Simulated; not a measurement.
# Sb2Cl6, r2SCAN: a self-consistent calculation at fixed positions

Program: an electronic-structure code (development build), plane waves with its own PAW datasets. The cell is a known structure type with other elements put in, at an estimated volume. It was generated, and needn't be a real material.

## Input

Lengths are in Å, energies in eV and positions fractional. Keys for the starting density, mixing and convergence are left out.

```yaml
crystal:
  lattice:
    - [2.766168, -2.186017, -5.276647]
    - [-0.000202, 3.525673, -5.276647]
    - [4.51325, 5.71169, 0.0]
  atoms:
    - { symbol: Sb, position: [0.1985, 0.603, 0.5955] }
    - { symbol: Sb, position: [0.8015, 0.397, 0.4045] }
    - { symbol: Cl, position: [0.4307, 0.8204, 0.2466] }
    - { symbol: Cl, position: [0.7489, 0.1841, 0.2466] }
    - { symbol: Cl, position: [0.067, 0.5023, 0.2466] }
    - { symbol: Cl, position: [0.5693, 0.1796, 0.7534] }
    - { symbol: Cl, position: [0.2511, 0.8159, 0.7534] }
    - { symbol: Cl, position: [0.933, 0.4977, 0.7534] }
kpoints:
  mp_grid: { grid: [4, 4, 3], shift: [0.0, 0.0, 0.0] }
magnetization:
  spin_polarized: false
scf:
  occupations: { method: fermi_dirac }
  lower_state_search: "off"
hamiltonian:
  pseudopotentials: { kind: paw }
  xc: r2scan
basis:
  ecutwfc: 500
```

## Result

- Free energy: -19505.6006 eV per cell, -2438.2001 eV per atom (its zero depends on the PAW datasets)
- Energy extrapolated to zero smearing: -19505.6006 eV per cell
- Valence electrons: 72
- k-points at the start of the run: 26
- Spin: not polarised

Electrons near each atom are the smooth valence density's integral over a sphere (radii in Å: Sb 1.40, Cl 1.28). The spheres may overlap, only waves up to 11 Å⁻¹ are summed, and the values aren't ionic charges.

| Atom | Electrons |
|---|---|
| Sb 1 | 13.34 |
| Sb 2 | 13.34 |
| Cl 3 | 6.31 |
| Cl 4 | 6.31 |
| Cl 5 | 6.31 |
| Cl 6 | 6.31 |
| Cl 7 | 6.31 |
| Cl 8 | 6.31 |

Long-wave Fourier components of the smooth valence density, as the integral over the cell of the density times exp(-iG·r), in electrons:

| h k l | d, Å | Re | Im |
|---|---|---|---|
| 0 0 1 | 6.290 | -20.3 | 0.00 |
| 1 0 0 | 5.277 | 7.69 | 0.00 |
| 0 1 1 | 5.277 | 7.69 | 0.00 |
| 1 1 0 | 5.277 | 7.69 | 0.00 |
| 0 1 0 | 4.749 | -20.2 | 0.00 |
| 1 0 -1 | 4.749 | -20.2 | 0.00 |
| 1 1 1 | 4.749 | -20.2 | 0.00 |
| 1 0 1 | 3.580 | 6.76 | 0.00 |
| 0 1 2 | 3.580 | 6.76 | 0.00 |
| 1 1 -1 | 3.580 | 6.76 | 0.00 |
| 1 -1 -1 | 3.173 | 7.24 | 0.00 |
| 1 2 1 | 3.173 | 7.24 | 0.00 |
| 2 1 0 | 3.173 | 7.24 | 0.00 |
| 0 0 2 | 3.145 | -15.4 | 0.00 |

This state isn't known to be the ground state.
